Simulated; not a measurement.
# SnCoS4Cu2, LDA: a self-consistent calculation at fixed positions

Program: an electronic-structure code (development build), plane waves with its own PAW datasets. The cell is strained, with displaced atoms. It was generated, and needn't be a real material.

## Input

Lengths are in Å, energies in eV and positions fractional. Keys for the starting density, mixing and convergence are left out.

```yaml
crystal:
  lattice:
    - [0.017342, 5.29068, -0.014384]
    - [5.244618, 0.017342, 0.008596]
    - [2.622386, 2.668392, -5.302506]
  atoms:
    - { symbol: Sn, position: [0.50639, 0.516001, 0.01363] }
    - { symbol: Co, position: [0.006897, 0.037655, 0.954214], spin: 3, spin_axis: [-0.2545, -0.14163, 0.95664] }
    - { symbol: S, position: [0.378551, 0.367918, 0.715248] }
    - { symbol: S, position: [0.579422, 0.091754, 0.2763] }
    - { symbol: S, position: [0.811441, 0.882406, 0.764203] }
    - { symbol: S, position: [0.140299, 0.63708, 0.297602] }
    - { symbol: Cu, position: [0.784187, 0.245169, 0.477566], spin: 1, spin_axis: [0.18578, 0.95442, -0.23358] }
    - { symbol: Cu, position: [0.194149, 0.694487, 0.5341], spin: 1, spin_axis: [0.4526, 0.6512, -0.60917] }
kpoints:
  mp_grid: { grid: [4, 4, 4], shift: [0.5, 0.5, 0.0] }
magnetization:
  noncollinear: true
  spin_orbit: false
scf:
  occupations: { method: fermi_dirac }
hamiltonian:
  pseudopotentials: { kind: paw }
  xc: lda
basis:
  ecutwfc: 420
```

## Result

- Free energy: -27530.6691 eV per cell, -3441.3336 eV per atom (its zero depends on the PAW datasets)
- Energy extrapolated to zero smearing: -27530.5904 eV per cell
- Valence electrons: 93
- k-points at the start of the run: 64
- Spin: spinor wavefunctions
- Total spin moment of the cell: about (-0.7, -0.3, 2.6) μB

Electrons near each atom are the smooth valence density's integral over a sphere (radii in Å: Sn 1.40, Co 1.39, S 1.32, Cu 1.40). The spheres may overlap, only waves up to 11 Å⁻¹ are summed, and the values aren't ionic charges. The spin moments are the program's own, under a smooth weight round each atom that overlaps its neighbours', so an atom can show some of a neighbour's spin and they needn't add up to the total.

| Atom | Electrons | Spin moment (x, y, z), μB |
|---|---|---|
| Sn 1 | 12.77 | -0.01, 0.00, 0.02 |
| Co 2 | 16.53 | -0.47, -0.22, 1.82 |
| S 3 | 5.53 | -0.03, -0.01, 0.12 |
| S 4 | 5.40 | -0.02, -0.01, 0.09 |
| S 5 | 5.86 | -0.02, -0.01, 0.08 |
| S 6 | 6.07 | -0.02, -0.01, 0.09 |
| Cu 7 | 18.88 | -0.02, -0.01, 0.09 |
| Cu 8 | 19.52 | -0.03, -0.01, 0.10 |

Long-wave Fourier components of the smooth valence density, as its integral over the cell times exp(-iG·r), in electrons:

| h k l | d, Å | Re | Im |
|---|---|---|---|
| 0 0 1 | 5.300 | -10.8 | 4.69 |
| 1 0 1 | 4.744 | -1.47 | 6.12 |
| 1 0 0 | 4.723 | 10.9 | 0.16 |
| 0 1 0 | 4.707 | -0.50 | -2.80 |
| 0 1 1 | 4.694 | 5.78 | 2.49 |
| 1 1 1 | 3.737 | -7.11 | -11.0 |
| 1 -1 0 | 3.712 | -8.53 | 8.10 |
| 1 1 2 | 3.056 | 48.8 | -3.15 |
| 1 1 0 | 3.052 | 44.0 | 12.4 |
| 1 -1 1 | 3.049 | 48.0 | 11.5 |
| 1 -1 -1 | 3.032 | 50.5 | -12.4 |
| 1 0 2 | 2.946 | 1.89 | 8.91 |
| 0 1 -1 | 2.935 | 12.2 | -3.44 |
| 1 0 -1 | 2.931 | -7.21 | -4.58 |

This state isn't known to be the ground state.
